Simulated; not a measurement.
# Fe4Cl4O4, r2SCAN: a self-consistent calculation at fixed positions

Program: an electronic-structure code (development build), plane waves with its own PAW datasets. The cell matches entry 2106381 of the Crystallography Open Database, at 1.018 times its volume per atom.

## Input

Lengths are in Å, energies in eV and positions fractional. Keys for the starting density, mixing and convergence are left out.

```yaml
crystal:
  lattice:
    - [3.80319399, 0.0, 3.322261]
    - [0.0, 7.96557853, 0.0]
    - [3.80319399, 0.0, -3.322261]
  atoms:
    - { symbol: Fe, position: [0.0, 0.11568, 0.25], spin: 4.0 }
    - { symbol: Fe, position: [0.5, 0.11568, 0.75], spin: 4.0 }
    - { symbol: Fe, position: [0.0, 0.88432, 0.75], spin: 4.0 }
    - { symbol: Fe, position: [0.5, 0.88432, 0.25], spin: 4.0 }
    - { symbol: Cl, position: [0.25, 0.33003, 0.0], spin: 0.0 }
    - { symbol: Cl, position: [0.75, 0.33003, 0.5], spin: 0.0 }
    - { symbol: Cl, position: [0.25, 0.66997, 0.5], spin: 0.0 }
    - { symbol: Cl, position: [0.75, 0.66997, 0.0], spin: 0.0 }
    - { symbol: O, position: [0.25, 0.95168, 0.0], spin: 0.0 }
    - { symbol: O, position: [0.75, 0.95168, 0.5], spin: 0.0 }
    - { symbol: O, position: [0.25, 0.04832, 0.5], spin: 0.0 }
    - { symbol: O, position: [0.75, 0.04832, 0.0], spin: 0.0 }
kpoints:
  mp_grid: { grid: [4, 3, 4], shift: [0.0, 0.5, 0.0] }
magnetization:
  spin_polarized: true
scf:
  occupations: { method: fermi_dirac }
hamiltonian:
  pseudopotentials: { kind: paw }
  xc: r2scan
basis:
  ecutwfc: 500
```

## Result

- Free energy: -24558.5981 eV per cell, -2046.5498 eV per atom (its zero depends on the PAW datasets)
- Energy extrapolated to zero smearing: -24558.5974 eV per cell
- Valence electrons: 116
- k-points at the start of the run: 26 (the crystal's symmetry wasn't imposed)
- Spin: collinear
- Total spin moment of the cell: about 0.0 μB

Electrons near each atom are the smooth valence density's integral over a sphere (radii in Å: Fe 1.40, Cl 1.28, O 0.95). The spheres may overlap, only waves up to 11 Å⁻¹ are summed, and the values aren't ionic charges. The spin moments are the program's own, from other spheres that don't overlap.

| Atom | Electrons | Spin moment, μB |
|---|---|---|
| Fe 1 | 15.52 | 3.78 |
| Fe 2 | 15.52 | -3.78 |
| Fe 3 | 15.52 | -3.78 |
| Fe 4 | 15.52 | 3.78 |
| Cl 5 | 6.24 | 0.00 |
| Cl 6 | 6.24 | 0.00 |
| Cl 7 | 6.24 | 0.00 |
| Cl 8 | 6.24 | 0.00 |
| O 9 | 5.74 | 0.00 |
| O 10 | 5.74 | 0.00 |
| O 11 | 5.74 | 0.00 |
| O 12 | 5.74 | 0.00 |

Long-wave Fourier components of the smooth valence density, as its integral over the cell times exp(-iG·r), in electrons:

| h k l | d, Å | Re | Im |
|---|---|---|---|
| 0 1 0 | 7.966 | 54.4 | 0.00 |
| 0 2 0 | 3.983 | 12.5 | 0.00 |
| 1 1 1 | 3.432 | -40.3 | 0.00 |
| 1 -1 1 | 3.432 | 40.3 | 0.00 |
| 1 1 -1 | 3.066 | 22.6 | 0.00 |
| 1 -1 -1 | 3.066 | -22.6 | 0.00 |
| 1 2 1 | 2.751 | -22.4 | 0.00 |
| 1 -2 1 | 2.751 | 22.4 | 0.00 |
| 0 3 0 | 2.655 | -2.22 | 0.00 |
| 1 2 -1 | 2.551 | 58.3 | 0.00 |
| 1 -2 -1 | 2.551 | -58.3 | 0.00 |
| 0 0 2 | 2.502 | -14.1 | 0.00 |
| 2 0 0 | 2.502 | 14.1 | 0.00 |
| 0 1 2 | 2.387 | -18.9 | 0.00 |

This state isn't known to be the ground state.
